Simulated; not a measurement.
# NiO2H, PBE: a self-consistent calculation at fixed positions

Program: an electronic-structure code (development build), plane waves with its own PAW datasets. The cell is a known structure type with other elements put in, at an estimated volume. It was generated, and needn't be a real material.

## Input

Lengths are in Å, energies in eV and positions fractional. Keys for the starting density, mixing and convergence are left out.

```yaml
crystal:
  lattice:
    - [2.74758295, 0.0, 0.0]
    - [-1.37379148, 2.37947649, 0.0]
    - [0.0, -1.58631468, 5.26711001]
  atoms:
    - { symbol: Ni, position: [0.0, 0.0, 0.0], spin: 2, spin_axis: [1.0, 0.0, 0.0] }
    - { symbol: O, position: [0.10792, 0.21584, 0.32376] }
    - { symbol: O, position: [0.89208, 0.78416, 0.67624] }
    - { symbol: H, position: [0.5, 0.0, 0.5] }
kpoints:
  mp_grid: { grid: [8, 8, 4], shift: [0.0, 0.5, 0.0] }
magnetization:
  noncollinear: true
  spin_orbit: false
  spin_spiral: { q: [0.353, 0.064, -0.128] }
scf:
  occupations: { method: fermi_dirac }
hamiltonian:
  pseudopotentials: { kind: paw }
  xc: pbe
basis:
  ecutwfc: 420
```

## Result

- Free energy: -6984.0429 eV per cell, -1746.0107 eV per atom (its zero depends on the PAW datasets)
- Energy extrapolated to zero smearing: -6983.9970 eV per cell
- Valence electrons: 31
- k-points at the start of the run: 128
- Spin: spinor wavefunctions

Electrons near each atom are the smooth valence density's integral over a sphere (radii in Å: Ni 1.38, O 0.95, H 0.66). The spheres may overlap, only waves up to 11 Å⁻¹ are summed, and the values aren't ionic charges. The spin moments are the program's own, under a smooth weight round each atom that overlaps its neighbours', so an atom can show some of a neighbour's spin and they needn't add up to the total. Each is in the spiral's frame at its atom.

| Atom | Electrons | Spin moment (x, y, z), μB |
|---|---|---|
| Ni 1 | 18.59 | 0.32, 0.00, 0.00 |
| O 2 | 5.51 | 0.18, -0.01, 0.00 |
| O 3 | 5.51 | 0.18, 0.01, 0.00 |
| H 4 | 0.36 | 0.03, 0.00, 0.00 |

Long-wave Fourier components of the smooth valence density, as its integral over the cell times exp(-iG·r), in electrons:

| h k l | d, Å | Re | Im |
|---|---|---|---|
| 0 0 1 | 5.267 | 10.5 | 0.00 |
| 0 0 2 | 2.634 | 8.22 | 0.00 |
| 0 1 -1 | 2.353 | 17.0 | 0.00 |
| 1 -1 0 | 2.353 | 17.0 | 0.00 |
| 1 0 0 | 2.353 | 17.0 | 0.00 |
| 0 1 0 | 2.278 | 13.2 | 0.00 |
| 1 0 -1 | 2.278 | 13.2 | 0.00 |
| 1 -1 1 | 2.278 | 13.2 | 0.00 |
| 0 1 -2 | 2.038 | 5.35 | 0.00 |
| 1 -1 -1 | 2.038 | 5.35 | 0.00 |
| 1 0 1 | 2.038 | 5.35 | 0.00 |
| 0 1 1 | 1.901 | 4.50 | 0.00 |
| 1 0 -2 | 1.901 | 4.50 | 0.00 |
| 1 -1 2 | 1.901 | 4.50 | 0.00 |

This state isn't known to be the ground state.
